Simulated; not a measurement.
# LuSi2Ru2, PBE: a self-consistent calculation at fixed positions

Program: an electronic-structure code (development build), plane waves with its own PAW datasets. The cell is strained, with displaced atoms. It was generated, and needn't be a real material.

## Input

Lengths are in Å, energies in eV and positions fractional. Keys for the starting density, mixing and convergence are left out.

```yaml
crystal:
  lattice:
    - [-0.008519, 4.164929, 0.00574]
    - [4.215539, -0.008519, -0.006705]
    - [2.111144, 2.07167, -4.795831]
  atoms:
    - { symbol: Lu, position: [0.013773, 0.991106, 0.004534] }
    - { symbol: Si, position: [0.410901, 0.367528, 0.230147] }
    - { symbol: Si, position: [0.666837, 0.599475, 0.764457] }
    - { symbol: Ru, position: [0.70562, 0.228169, 0.498453] }
    - { symbol: Ru, position: [0.253294, 0.693698, 0.493832] }
kpoints:
  mp_grid: { grid: [5, 5, 4], shift: [0.0, 0.0, 0.5] }
magnetization:
  spin_polarized: false
scf:
  occupations: { method: fermi_dirac }
  lower_state_search: "off"
hamiltonian:
  pseudopotentials: { kind: paw }
  xc: pbe
basis:
  ecutwfc: 420
```

## Result

- Free energy: -27764.5467 eV per cell, -5552.9093 eV per atom (its zero depends on the PAW datasets)
- Energy extrapolated to zero smearing: -27764.4934 eV per cell
- Valence electrons: 65
- k-points at the start of the run: 50
- Spin: not polarised

Electrons near each atom are the smooth valence density's integral over a sphere (radii in Å: Lu 1.40, Si 1.40, Ru 1.40). The spheres may overlap, only waves up to 11 Å⁻¹ are summed, and the values aren't ionic charges.

| Atom | Electrons |
|---|---|
| Lu 1 | 22.80 |
| Si 2 | 4.10 |
| Si 3 | 3.91 |
| Ru 4 | 15.38 |
| Ru 5 | 15.37 |

Long-wave Fourier components of the smooth valence density, as its integral over the cell times exp(-iG·r), in electrons:

| h k l | d, Å | Re | Im |
|---|---|---|---|
| 0 0 1 | 4.795 | -4.51 | -1.23 |
| 0 1 1 | 3.864 | 19.5 | 0.96 |
| 0 1 0 | 3.855 | 14.2 | 0.16 |
| 1 0 0 | 3.824 | 13.4 | -1.52 |
| 1 0 1 | 3.816 | 19.5 | -1.08 |
| 1 -1 0 | 2.969 | 0.45 | -1.04 |
| 1 1 1 | 2.957 | 1.49 | -8.81 |
| 0 1 2 | 2.551 | 14.0 | -0.58 |
| 0 1 -1 | 2.543 | 17.5 | 1.69 |
| 1 0 -1 | 2.539 | 18.7 | -0.82 |
| 1 0 2 | 2.533 | 13.8 | -2.70 |
| 1 -1 -1 | 2.529 | 30.6 | -3.91 |
| 1 -1 1 | 2.519 | 30.8 | -4.06 |
| 1 1 2 | 2.517 | 30.0 | 5.27 |

This state isn't known to be the ground state.
